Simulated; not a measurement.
# AmO2, r2SCAN +U with spin-orbit coupling: a self-consistent calculation at fixed positions

Program: an electronic-structure code (development build), plane waves with its own PAW datasets. The cell matches entry 9008998 of the Crystallography Open Database, at 1.027 times its volume per atom.

## Input

Lengths are in Å, energies in eV and positions fractional. Keys for the starting density, mixing and convergence are left out.

```yaml
crystal:
  lattice:
    - [0.0, 2.712263, 2.712263]
    - [2.712263, 0.0, 2.712263]
    - [2.712263, 2.712263, 0.0]
  atoms:
    - { symbol: Am, position: [0.0, 0.0, 0.0] }
    - { symbol: O, position: [0.25, 0.25, 0.25] }
    - { symbol: O, position: [0.75, 0.75, 0.75] }
kpoints:
  mp_grid: { grid: [6, 6, 6], shift: [0.0, 0.0, 0.0] }
magnetization:
  noncollinear: true
  spin_orbit: true
scf:
  occupations: { method: fermi_dirac, width: 0.0276 }
hamiltonian:
  pseudopotentials: { kind: paw_fr }
  xc: r2scan
  hubbard:
    projectors: all-electron-ortho-atomic
    sites: [{ species: Am, l: f, u_eff: 7.73 }]
basis:
  ecutwfc: 500
```

## Result

- Free energy: -16729.9254 eV per cell, -5576.6418 eV per atom (its zero depends on the PAW datasets)
- Energy extrapolated to zero smearing: -16729.9224 eV per cell
- Valence electrons: 29
- k-points at the start of the run: 112 (the crystal's symmetry wasn't imposed)
- Spin: spinor wavefunctions, with every site's spin moment under 0.01 μB

Electrons near each atom are the smooth valence density's integral over a sphere (radii in Å: Am 1.40, O 0.95). The spheres may overlap, only waves up to 11 Å⁻¹ are summed, and the values aren't ionic charges.

| Atom | Electrons |
|---|---|
| Am 1 | 14.31 |
| O 2 | 5.72 |
| O 3 | 5.72 |

Eigenvalues of the Hubbard occupation matrices (spin and orbital together):

- Am 1 5f: 0.02 0.02 0.02 0.02 0.02 0.02 0.06 0.06 0.90 0.90 0.97 0.97 0.99 0.99

Long-wave Fourier components of the smooth valence density, as the integral over the cell of the density times exp(-iG·r), in electrons:

| h k l | d, Å | Re | Im |
|---|---|---|---|
| 0 0 1 | 3.132 | 8.96 | 0.00 |
| 0 1 0 | 3.132 | 8.95 | 0.00 |
| 1 0 0 | 3.132 | 8.97 | 0.00 |
| 1 1 1 | 3.132 | 8.96 | 0.00 |
| 0 1 1 | 2.712 | -0.92 | 0.00 |
| 1 0 1 | 2.712 | -0.92 | 0.00 |
| 1 1 0 | 2.712 | -0.90 | 0.00 |
| 1 2 1 | 1.918 | 9.87 | 0.00 |
| 2 1 1 | 1.918 | 9.87 | 0.00 |
| 0 1 -1 | 1.918 | 9.87 | 0.00 |
| 1 0 -1 | 1.918 | 9.87 | 0.00 |
| 1 1 2 | 1.918 | 9.92 | 0.00 |
| 1 -1 0 | 1.918 | 9.90 | 0.00 |
| 0 1 2 | 1.636 | 2.75 | 0.00 |

A later search on this cell and these settings reached a state 1185 meV per atom lower, so the state above isn't the ground state. An open f shell has many self-consistent states, and a run often ends in a higher one.
